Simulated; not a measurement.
# BMo, PBEsol: a self-consistent calculation at fixed positions

Program: an electronic-structure code (development build), plane waves with its own PAW datasets. The cell is a known structure type with other elements put in, at an estimated volume. It was generated, and needn't be a real material.

## Input

Lengths are in Å, energies in eV and positions fractional. Keys for the starting density, mixing and convergence are left out.

```yaml
crystal:
  lattice:
    - [0.0, 2.190259, 2.190259]
    - [2.190259, 0.0, 2.190259]
    - [2.190259, 2.190259, 0.0]
  atoms:
    - { symbol: B, position: [0.0, 0.0, 0.0] }
    - { symbol: Mo, position: [0.25, 0.25, 0.25] }
kpoints:
  mp_grid: { grid: [7, 7, 7], shift: [0.0, 0.0, 0.0] }
magnetization:
  spin_polarized: false
scf:
  occupations: { method: fermi_dirac, width: 0.0508 }
  lower_state_search: "off"
hamiltonian:
  pseudopotentials: { kind: paw }
  xc: pbesol
basis:
  ecutwfc: 420
```

## Result

- Free energy: -5047.0484 eV per cell, -2523.5242 eV per atom (its zero depends on the PAW datasets)
- Energy extrapolated to zero smearing: -5047.0395 eV per cell
- Valence electrons: 17
- k-points at the start of the run: 20
- Spin: not polarised

Electrons near each atom are the smooth valence density's integral over a sphere (radii in Å: B 1.15, Mo 1.40). The spheres may overlap, only waves up to 11 Å⁻¹ are summed, and the values aren't ionic charges.

| Atom | Electrons |
|---|---|
| B 1 | 4.26 |
| Mo 2 | 13.75 |

Long-wave Fourier components of the smooth valence density, as the integral over the cell of the density times exp(-iG·r), in electrons:

| h k l | d, Å | Re | Im |
|---|---|---|---|
| 0 0 1 | 2.529 | 1.14 | -6.31 |
| 0 1 0 | 2.529 | 1.14 | -6.31 |
| 1 0 0 | 2.529 | 1.14 | -6.31 |
| 1 1 1 | 2.529 | 1.14 | 6.31 |
| 0 1 1 | 2.190 | -4.31 | 0.00 |
| 1 0 1 | 2.190 | -4.31 | 0.00 |
| 1 1 0 | 2.190 | -4.31 | 0.00 |
| 0 1 -1 | 1.549 | 2.59 | 0.00 |
| 1 0 -1 | 1.549 | 2.59 | 0.00 |
| 1 1 2 | 1.549 | 2.59 | 0.00 |
| 1 2 1 | 1.549 | 2.59 | 0.00 |
| 1 -1 0 | 1.549 | 2.59 | 0.00 |
| 2 1 1 | 1.549 | 2.59 | 0.00 |
| 0 1 2 | 1.321 | -0.04 | 1.37 |

This state isn't known to be the ground state.
